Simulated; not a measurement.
# Nd2Fe2Se6, r2SCAN: a self-consistent calculation at fixed positions

Program: an electronic-structure code (development build), plane waves with its own PAW datasets. The cell is a known structure type with other elements put in, at an estimated volume. It was generated, and needn't be a real material.

## Input

Lengths are in Å, energies in eV and positions fractional. Keys for the starting density, mixing and convergence are left out.

```yaml
crystal:
  lattice:
    - [4.064098, 0.0, 0.0]
    - [2.032049, -6.290252, 0.0]
    - [0.0, 0.0, -9.394589]
  atoms:
    - { symbol: Nd, position: [0.75579, 0.48842, 0.75] }
    - { symbol: Nd, position: [0.24421, 0.51158, 0.25] }
    - { symbol: Fe, position: [0.0, 0.0, 0.0] }
    - { symbol: Fe, position: [0.0, 0.0, 0.5] }
    - { symbol: Se, position: [0.35775, 0.2845, 0.94392] }
    - { symbol: Se, position: [0.64225, 0.7155, 0.44392] }
    - { symbol: Se, position: [0.64225, 0.7155, 0.05608] }
    - { symbol: Se, position: [0.35775, 0.2845, 0.55608] }
    - { symbol: Se, position: [0.08329, 0.83342, 0.75] }
    - { symbol: Se, position: [0.91671, 0.16658, 0.25] }
kpoints:
  mp_grid: { grid: [5, 3, 2], shift: [0.0, 0.5, 0.5] }
magnetization:
  spin_polarized: false
scf:
  occupations: { method: fermi_dirac }
  lower_state_search: standard
hamiltonian:
  pseudopotentials: { kind: paw }
  xc: r2scan
basis:
  ecutwfc: 500
```

## Result

- Free energy: -56533.8289 eV per cell, -5653.3829 eV per atom (its zero depends on the PAW datasets)
- Energy extrapolated to zero smearing: -56533.3909 eV per cell
- Valence electrons: 156
- k-points at the start of the run: 8
- Spin: not polarised

Electrons near each atom are the smooth valence density's integral over a sphere (radii in Å: Nd 1.40, Fe 1.40, Se 1.40). The spheres may overlap, only waves up to 11 Å⁻¹ are summed, and the values aren't ionic charges.

| Atom | Electrons |
|---|---|
| Nd 1 | 11.40 |
| Nd 2 | 11.40 |
| Fe 3 | 15.14 |
| Fe 4 | 15.14 |
| Se 5 | 14.98 |
| Se 6 | 14.98 |
| Se 7 | 14.98 |
| Se 8 | 14.98 |
| Se 9 | 15.01 |
| Se 10 | 15.01 |

Long-wave Fourier components of the smooth valence density, as its integral over the cell times exp(-iG·r), in electrons:

| h k l | d, Å | Re | Im |
|---|---|---|---|
| 0 1 0 | 6.290 | 8.74 | 0.00 |
| 0 1 1 | 5.227 | -3.88 | 0.00 |
| 0 1 -1 | 5.227 | 3.88 | 0.00 |
| 0 0 2 | 4.697 | 21.9 | 0.00 |
| 1 0 0 | 3.867 | 16.4 | 0.00 |
| 1 1 0 | 3.867 | 16.4 | 0.00 |
| 0 1 2 | 3.764 | 21.2 | 0.00 |
| 0 1 -2 | 3.764 | 21.2 | 0.00 |
| 1 0 1 | 3.576 | 9.44 | 0.00 |
| 1 0 -1 | 3.576 | -9.44 | 0.00 |
| 1 1 1 | 3.576 | -9.44 | 0.00 |
| 1 1 -1 | 3.576 | 9.44 | 0.00 |
| 0 2 0 | 3.145 | -15.0 | 0.00 |
| 1 0 2 | 2.986 | -17.2 | 0.00 |

This state isn't known to be the ground state.
